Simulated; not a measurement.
# Pt10Ti6, r2SCAN: a self-consistent calculation at fixed positions

Program: an electronic-structure code (development build), plane waves with its own PAW datasets. The cell is strained, with displaced atoms. It was generated, and needn't be a real material.

## Input

Lengths are in Å, energies in eV and positions fractional. Keys for the starting density, mixing and convergence are left out.

```yaml
crystal:
  lattice:
    - [0.112039, 5.333052, 0.047098]
    - [5.438943, -2.5184, 4.060736]
    - [5.516465, 2.74394, -4.014455]
  atoms:
    - { symbol: Pt, position: [0.25099, 0.491266, 0.991334] }
    - { symbol: Pt, position: [0.243382, 0.009259, 0.51221] }
    - { symbol: Pt, position: [0.753996, 0.51423, 0.009155] }
    - { symbol: Pt, position: [0.740207, 0.981901, 0.493177] }
    - { symbol: Pt, position: [0.726364, 0.110552, 0.111432] }
    - { symbol: Pt, position: [0.270984, 0.897206, 0.890157] }
    - { symbol: Pt, position: [0.765096, 0.612805, 0.602449] }
    - { symbol: Pt, position: [0.245216, 0.402204, 0.392487] }
    - { symbol: Ti, position: [0.239723, 0.244645, 0.753527] }
    - { symbol: Ti, position: [0.754611, 0.750278, 0.24137] }
    - { symbol: Pt, position: [0.251156, 0.741712, 0.244096] }
    - { symbol: Pt, position: [0.752384, 0.253859, 0.749139] }
    - { symbol: Ti, position: [0.291064, 0.143729, 0.143117] }
    - { symbol: Ti, position: [0.712378, 0.858962, 0.859321] }
    - { symbol: Ti, position: [0.21278, 0.646425, 0.629791] }
    - { symbol: Ti, position: [0.795431, 0.359923, 0.357716] }
kpoints:
  mp_grid: { grid: [4, 3, 3], shift: [0.5, 0.0, 0.0] }
magnetization:
  spin_polarized: false
scf:
  occupations: { method: fermi_dirac }
  lower_state_search: "off"
hamiltonian:
  pseudopotentials: { kind: paw }
  xc: r2scan
basis:
  ecutwfc: 500
```

## Result

- Free energy: -140408.4351 eV per cell, -8775.5272 eV per atom (its zero depends on the PAW datasets)
- Energy extrapolated to zero smearing: -140408.2858 eV per cell
- Valence electrons: 252
- k-points at the start of the run: 18
- Spin: not polarised

Electrons near each atom are the smooth valence density's integral over a sphere (radii in Å: Pt 1.40, Ti 1.40). The spheres may overlap, only waves up to 11 Å⁻¹ are summed, and the values aren't ionic charges.

| Atom | Electrons |
|---|---|
| Pt 1 | 17.25 |
| Pt 2 | 17.26 |
| Pt 3 | 17.26 |
| Pt 4 | 17.25 |
| Pt 5 | 17.31 |
| Pt 6 | 17.32 |
| Pt 7 | 17.30 |
| Pt 8 | 17.35 |
| Ti 9 | 11.08 |
| Ti 10 | 11.14 |
| Pt 11 | 17.40 |
| Pt 12 | 17.33 |
| Ti 13 | 11.22 |
| Ti 14 | 11.24 |
| Ti 15 | 11.21 |
| Ti 16 | 11.17 |

Long-wave Fourier components of the smooth valence density, as its integral over the cell times exp(-iG·r), in electrons:

| h k l | d, Å | Re | Im |
|---|---|---|---|
| 0 1 0 | 6.547 | -0.95 | 2.17 |
| 0 0 1 | 6.498 | 0.03 | -0.65 |
| 0 1 1 | 5.474 | -4.18 | 1.55 |
| 1 0 1 | 4.872 | -16.8 | 1.24 |
| 1 -1 0 | 4.715 | -16.6 | 0.45 |
| 1 0 0 | 4.491 | -1.00 | -0.14 |
| 1 -1 1 | 4.420 | -0.03 | 0.20 |
| 0 1 -1 | 4.061 | -9.36 | -3.89 |
| 1 1 1 | 3.541 | 19.1 | -1.11 |
| 1 0 2 | 3.491 | 16.3 | -0.67 |
| 1 -1 -1 | 3.407 | -17.3 | -1.54 |
| 1 -2 0 | 3.390 | -14.7 | -2.64 |
| 0 2 1 | 3.339 | -3.41 | -1.68 |
| 0 1 2 | 3.319 | 0.25 | 1.84 |

This state isn't known to be the ground state.
